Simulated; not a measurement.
# Pt3S4Rb2, r2SCAN: a self-consistent calculation at fixed positions

Program: an electronic-structure code (development build), plane waves with its own PAW datasets. The cell is a known structure type with other elements put in, then strained and with its atoms displaced. It was generated, and needn't be a real material.

## Input

Lengths are in Å, energies in eV and positions fractional. Keys for the starting density, mixing and convergence are left out.

```yaml
crystal:
  lattice:
    - [-5.196375, -0.023778, 3.013915]
    - [5.30889, -0.064311, 3.205139]
    - [0.030878, 6.522431, 3.015786]
  atoms:
    - { symbol: Pt, position: [0.016026, 0.993664, 0.015851] }
    - { symbol: S, position: [0.694719, 0.044729, 0.246471] }
    - { symbol: S, position: [0.237181, 0.897804, 0.779943] }
    - { symbol: S, position: [0.952172, 0.276806, 0.770212] }
    - { symbol: S, position: [0.970314, 0.666294, 0.288862] }
    - { symbol: Pt, position: [0.97105, 0.504143, 0.018793] }
    - { symbol: Pt, position: [0.456398, 0.999101, 0.998908] }
    - { symbol: Rb, position: [0.671758, 0.666785, 0.656239] }
    - { symbol: Rb, position: [0.350113, 0.338506, 0.3364] }
kpoints:
  mp_grid: { grid: [4, 4, 3], shift: [0.5, 0.5, 0.5] }
magnetization:
  spin_polarized: false
scf:
  occupations: { method: fermi_dirac, width: 0.0548 }
  lower_state_search: "off"
hamiltonian:
  pseudopotentials: { kind: paw }
  xc: r2scan
basis:
  ecutwfc: 500
```

## Result

- Free energy: -47795.2647 eV per cell, -5310.5850 eV per atom (its zero depends on the PAW datasets)
- Energy extrapolated to zero smearing: -47795.2645 eV per cell
- Valence electrons: 96
- k-points at the start of the run: 24
- Spin: not polarised

Electrons near each atom are the smooth valence density's integral over a sphere (radii in Å: Pt 1.40, S 1.32, Rb 1.40). The spheres may overlap, only waves up to 11 Å⁻¹ are summed, and the values aren't ionic charges.

| Atom | Electrons |
|---|---|
| Pt 1 | 17.22 |
| S 2 | 5.39 |
| S 3 | 5.79 |
| S 4 | 5.31 |
| S 5 | 5.46 |
| Pt 6 | 17.23 |
| Pt 7 | 17.09 |
| Rb 8 | 7.49 |
| Rb 9 | 7.48 |

Long-wave Fourier components of the smooth valence density, as the integral over the cell of the density times exp(-iG·r), in electrons:

| h k l | d, Å | Re | Im |
|---|---|---|---|
| 0 0 1 | 6.564 | 40.6 | -3.62 |
| 1 -1 0 | 5.250 | -9.88 | -10.3 |
| 0 1 0 | 5.072 | 13.1 | 2.08 |
| 0 1 1 | 4.972 | 14.6 | 0.99 |
| 1 0 0 | 4.922 | 15.5 | -0.43 |
| 1 0 1 | 4.853 | 16.8 | -4.79 |
| 1 -1 1 | 4.114 | -20.5 | -7.44 |
| 1 -1 -1 | 4.086 | -17.8 | -6.98 |
| 0 1 -1 | 3.457 | 19.6 | -1.12 |
| 1 0 -1 | 3.400 | 15.4 | -2.39 |
| 0 1 2 | 3.362 | 16.9 | 1.34 |
| 1 0 2 | 3.332 | 17.1 | -6.92 |
| 0 0 2 | 3.282 | 19.4 | -1.82 |
| 1 1 1 | 3.107 | 7.91 | -2.99 |

This state isn't known to be the ground state.
